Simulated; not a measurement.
# Hg2CuHf, a composed functional: a self-consistent calculation at fixed positions

Program: an electronic-structure code (development build), plane waves with its own PAW datasets. The cell is strained, with displaced atoms. It was generated, and needn't be a real material.

## Input

Lengths are in Å, energies in eV and positions fractional. Keys for the starting density, mixing and convergence are left out.

```yaml
crystal:
  lattice:
    - [0.044626, 3.591333, 3.638413]
    - [3.638241, 0.11514, 3.567899]
    - [3.658596, 3.541175, 0.094784]
  atoms:
    - { symbol: Hg, position: [0.959637, 0.970664, 0.020492] }
    - { symbol: Hg, position: [0.814761, 0.735183, 0.730105] }
    - { symbol: Cu, position: [0.470367, 0.560699, 0.47059] }
    - { symbol: Hf, position: [0.254016, 0.238268, 0.291069] }
kpoints:
  mp_grid: { grid: [4, 5, 5], shift: [0.0, 0.5, 0.0] }
magnetization:
  spin_polarized: false
scf:
  occupations: { method: fermi_dirac }
  lower_state_search: "off"
hamiltonian:
  pseudopotentials: { kind: paw }
  xc: { exchange: rpw86, correlation: lyp }
basis:
  ecutwfc: 420
```

## Result

- Free energy: -50193.4943 eV per cell, -12548.3736 eV per atom (its zero depends on the PAW datasets)
- Energy extrapolated to zero smearing: -50193.4625 eV per cell
- Valence electrons: 85
- k-points at the start of the run: 51
- Spin: not polarised

Electrons near each atom are the smooth valence density's integral over a sphere (radii in Å: Hg 1.40, Cu 1.40, Hf 1.40). The spheres may overlap, only waves up to 11 Å⁻¹ are summed, and the values aren't ionic charges.

| Atom | Electrons |
|---|---|
| Hg 1 | 18.69 |
| Hg 2 | 18.58 |
| Cu 3 | 18.33 |
| Hf 4 | 23.72 |

Long-wave Fourier components of the smooth valence density, as its integral over the cell times exp(-iG·r), in electrons:

| h k l | d, Å | Re | Im |
|---|---|---|---|
| 1 1 1 | 4.213 | -0.25 | 9.79 |
| 1 0 0 | 4.144 | 4.36 | -5.50 |
| 0 0 1 | 4.063 | -8.00 | -9.42 |
| 0 1 0 | 4.032 | -0.06 | 3.81 |
| 0 1 1 | 3.626 | -3.19 | -1.82 |
| 1 1 0 | 3.553 | -4.34 | 6.38 |
| 1 0 1 | 3.505 | -3.24 | 16.6 |
| 2 1 1 | 2.556 | 46.1 | -1.53 |
| 1 2 1 | 2.545 | 47.5 | -3.18 |
| 1 1 2 | 2.543 | 48.0 | -3.36 |
| 1 0 -1 | 2.530 | 47.1 | 2.11 |
| 1 -1 0 | 2.498 | 45.7 | 1.37 |
| 0 1 -1 | 2.439 | 44.7 | 0.59 |
| 1 2 2 | 2.200 | -9.06 | 2.14 |

This state isn't known to be the ground state.
